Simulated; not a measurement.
# Nb4Ag, a composed functional: a self-consistent calculation at fixed positions

Program: an electronic-structure code (development build), plane waves with its own PAW datasets. The system is an isolated atom, molecule or cluster in a periodic box.

## Input

Lengths are in Å, energies in eV and positions fractional. Keys for the starting density, mixing and convergence are left out.

```yaml
crystal:
  lattice:
    - [10.333465, 0.0, 0.0]
    - [0.0, 12.575151, 0.0]
    - [0.0, 0.0, 10.721954]
  atoms:
    - { symbol: Nb, position: [0.524064389, 0.497667314, 0.404013092] }
    - { symbol: Nb, position: [0.418284319, 0.695238786, 0.357436569] }
    - { symbol: Nb, position: [0.629125512, 0.304761214, 0.452689975] }
    - { symbol: Nb, position: [0.565586592, 0.436901387, 0.642563431] }
    - { symbol: Ag, position: [0.370874488, 0.339795355, 0.508227492] }
kpoints:
  mp_grid: { grid: [1, 1, 1], shift: [0.0, 0.0, 0.0] }
magnetization:
  spin_polarized: false
scf:
  occupations: { method: fermi_dirac }
  lower_state_search: "off"
hamiltonian:
  pseudopotentials: { kind: paw }
  xc: { exchange: r2scan, correlation: pbesol }
total_charge: 1
basis:
  ecutwfc: 500
```

## Result

- Free energy: -25870.9214 eV per cell, -5174.1843 eV per atom (its zero depends on the PAW datasets)
- Energy extrapolated to zero smearing: -25870.7110 eV per cell
- Valence electrons: 70
- k-points at the start of the run: 1
- Spin: not polarised

Electrons near each atom are the smooth valence density's integral over a sphere (radii in Å: Nb 1.40, Ag 1.40). The spheres may overlap, only waves up to 11 Å⁻¹ are summed, and the values aren't ionic charges.

| Atom | Electrons |
|---|---|
| Nb 1 | 11.19 |
| Nb 2 | 10.97 |
| Nb 3 | 11.20 |
| Nb 4 | 11.19 |
| Ag 5 | 18.04 |

Long-wave Fourier components of the smooth valence density, as its integral over the cell times exp(-iG·r), in electrons:

| h k l | d, Å | Re | Im |
|---|---|---|---|
| 0 1 0 | 12.575 | -42.0 | -20.5 |
| 0 0 1 | 10.722 | -55.1 | -9.42 |
| 1 0 0 | 10.334 | -54.4 | -3.77 |
| 0 1 1 | 8.159 | 41.9 | 23.8 |
| 0 1 -1 | 8.159 | 22.9 | 19.3 |
| 1 1 0 | 7.984 | 38.0 | 12.8 |
| 1 -1 0 | 7.984 | 30.1 | -12.9 |
| 1 0 1 | 7.440 | 38.2 | 11.7 |
| 1 0 -1 | 7.440 | 45.8 | -3.67 |
| 1 1 1 | 6.404 | -32.5 | -22.2 |
| 1 1 -1 | 6.404 | -20.8 | -7.89 |
| 1 -1 1 | 6.404 | -14.3 | 15.7 |
| 1 -1 -1 | 6.404 | -35.7 | 9.60 |
| 0 2 0 | 6.288 | -5.14 | 23.6 |

This state isn't known to be the ground state.
